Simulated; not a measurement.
# BeC2H6, r2SCAN: a self-consistent calculation at fixed positions

Program: an electronic-structure code (development build), plane waves with its own PAW datasets. The system is an isolated atom, molecule or cluster in a periodic box.

## Input

Lengths are in Å, energies in eV and positions fractional. Keys for the starting density, mixing and convergence are left out.

```yaml
crystal:
  lattice:
    - [14.711457, 0.0, 0.0]
    - [0.0, 14.711457, 0.0]
    - [0.0, 0.0, 14.711457]
  atoms:
    - { symbol: Be, position: [0.5, 0.5, 0.5] }
    - { symbol: C, position: [0.599312602, 0.5, 0.568896183] }
    - { symbol: H, position: [0.579535515, 0.5, 0.640299816] }
    - { symbol: H, position: [0.639335374, 0.43942901, 0.554099401] }
    - { symbol: H, position: [0.639335374, 0.56057099, 0.554099401] }
    - { symbol: C, position: [0.400687398, 0.5, 0.568896183] }
    - { symbol: H, position: [0.420464485, 0.5, 0.640299816] }
    - { symbol: H, position: [0.360664626, 0.56057099, 0.554099401] }
    - { symbol: H, position: [0.360664626, 0.43942901, 0.554099401] }
kpoints:
  mp_grid: { grid: [1, 1, 1], shift: [0.0, 0.0, 0.0] }
magnetization:
  spin_polarized: false
scf:
  occupations: { method: fermi_dirac, width: 0.0187 }
  lower_state_search: "off"
hamiltonian:
  pseudopotentials: { kind: paw }
  xc: r2scan
basis:
  ecutwfc: 500
```

## Result

- Free energy: -691.3646 eV per cell, -76.8183 eV per atom (its zero depends on the PAW datasets)
- Energy extrapolated to zero smearing: -691.3646 eV per cell
- Valence electrons: 16
- k-points at the start of the run: 1
- Spin: not polarised

Electrons near each atom are the smooth valence density's integral over a sphere (radii in Å: Be 1.31, C 1.06, H 0.66). The spheres may overlap, only waves up to 11 Å⁻¹ are summed, and the values aren't ionic charges.

| Atom | Electrons |
|---|---|
| Be 1 | 2.05 |
| C 2 | 4.46 |
| H 3 | 0.87 |
| H 4 | 0.87 |
| H 5 | 0.87 |
| C 6 | 4.46 |
| H 7 | 0.87 |
| H 8 | 0.87 |
| H 9 | 0.87 |

Long-wave Fourier components of the smooth valence density, as its integral over the cell times exp(-iG·r), in electrons:

| h k l | d, Å | Re | Im |
|---|---|---|---|
| 0 0 1 | 14.711 | -14.0 | 6.32 |
| 0 1 0 | 14.711 | -15.4 | 0.00 |
| 1 0 0 | 14.711 | -12.4 | 0.00 |
| 0 1 1 | 10.403 | 13.4 | -6.09 |
| 0 1 -1 | 10.403 | 13.4 | 6.09 |
| 1 0 1 | 10.403 | 10.8 | -4.90 |
| 1 0 -1 | 10.403 | 10.8 | 4.90 |
| 1 1 0 | 10.403 | 11.9 | 0.00 |
| 1 -1 0 | 10.403 | 11.9 | 0.00 |
| 1 1 1 | 8.494 | -10.4 | 4.74 |
| 1 1 -1 | 8.494 | -10.4 | -4.74 |
| 1 -1 1 | 8.494 | -10.4 | 4.74 |
| 1 -1 -1 | 8.494 | -10.4 | -4.74 |
| 0 0 2 | 7.356 | 8.93 | -10.1 |

This state isn't known to be the ground state.
